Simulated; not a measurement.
# Ta6P5, a composed functional: a self-consistent calculation at fixed positions

Program: an electronic-structure code (development build), plane waves with its own PAW datasets. The cell is a known structure type with other elements put in, at an estimated volume, with no exact symmetry. It was generated, and needn't be a real material.

## Input

Lengths are in Å, energies in eV and positions fractional. Keys for the starting density, mixing and convergence are left out.

```yaml
crystal:
  lattice:
    - [6.25198867, -0.01516153, 0.05868503]
    - [3.13912564, -5.41839726, 0.01240981]
    - [2.02854525, -0.02348584, -5.68162764]
  atoms:
    - { symbol: Ta, position: [0.930822, 0.672276, 0.19765] }
    - { symbol: Ta, position: [0.416561, 0.667042, 0.755712] }
    - { symbol: Ta, position: [0.112623, 0.322047, 0.760127] }
    - { symbol: Ta, position: [0.596624, 0.304835, 0.251945] }
    - { symbol: P, position: [0.180124, 0.671578, 0.492844] }
    - { symbol: P, position: [0.787818, 0.334705, 0.525683] }
    - { symbol: P, position: [0.353888, 0.325877, 0.995711] }
    - { symbol: P, position: [0.608584, 0.699173, 0.028512] }
    - { symbol: Ta, position: [0.25292, 0.977599, 0.307499] }
    - { symbol: Ta, position: [0.756572, 0.025144, 0.781838] }
    - { symbol: P, position: [0.472041, 0.01853, 0.529864] }
kpoints:
  mp_grid: { grid: [4, 4, 3], shift: [0.5, 0.0, 0.5] }
magnetization:
  spin_polarized: false
scf:
  occupations: { method: fermi_dirac }
  lower_state_search: "off"
hamiltonian:
  pseudopotentials: { kind: paw }
  xc: { exchange: r2scan, correlation: pbesol }
basis:
  ecutwfc: 500
```

## Result

- Free energy: -63549.3125 eV per cell, -5777.2102 eV per atom (its zero depends on the PAW datasets)
- Energy extrapolated to zero smearing: -63549.1937 eV per cell
- Valence electrons: 103
- k-points at the start of the run: 24
- Spin: not polarised

Electrons near each atom are the smooth valence density's integral over a sphere (radii in Å: Ta 1.40, P 1.39). The spheres may overlap, only waves up to 11 Å⁻¹ are summed, and the values aren't ionic charges.

| Atom | Electrons |
|---|---|
| Ta 1 | 11.02 |
| Ta 2 | 11.38 |
| Ta 3 | 11.24 |
| Ta 4 | 11.25 |
| P 5 | 5.26 |
| P 6 | 5.27 |
| P 7 | 5.40 |
| P 8 | 5.22 |
| Ta 9 | 11.53 |
| Ta 10 | 11.29 |
| P 11 | 5.41 |

Long-wave Fourier components of the smooth valence density, as its integral over the cell times exp(-iG·r), in electrons:

| h k l | d, Å | Re | Im |
|---|---|---|---|
| 0 0 1 | 5.700 | -0.96 | 1.60 |
| 0 1 0 | 5.411 | -0.26 | -1.23 |
| 1 1 0 | 5.191 | 1.35 | 2.81 |
| 1 0 0 | 5.180 | -6.12 | -2.63 |
| 1 1 1 | 4.553 | -4.97 | 5.91 |
| 1 0 1 | 4.526 | 1.62 | 4.78 |
| 0 1 1 | 3.937 | -2.13 | 1.50 |
| 0 1 -1 | 3.912 | -7.97 | 2.57 |
| 1 0 -1 | 3.385 | -1.23 | 5.39 |
| 1 1 -1 | 3.380 | -5.84 | 5.52 |
| 1 2 0 | 3.082 | 3.60 | -0.09 |
| 1 -1 0 | 3.075 | -4.43 | -0.25 |
| 2 1 1 | 3.064 | -6.54 | 0.56 |
| 2 1 0 | 2.954 | -29.6 | 5.79 |

This state isn't known to be the ground state.
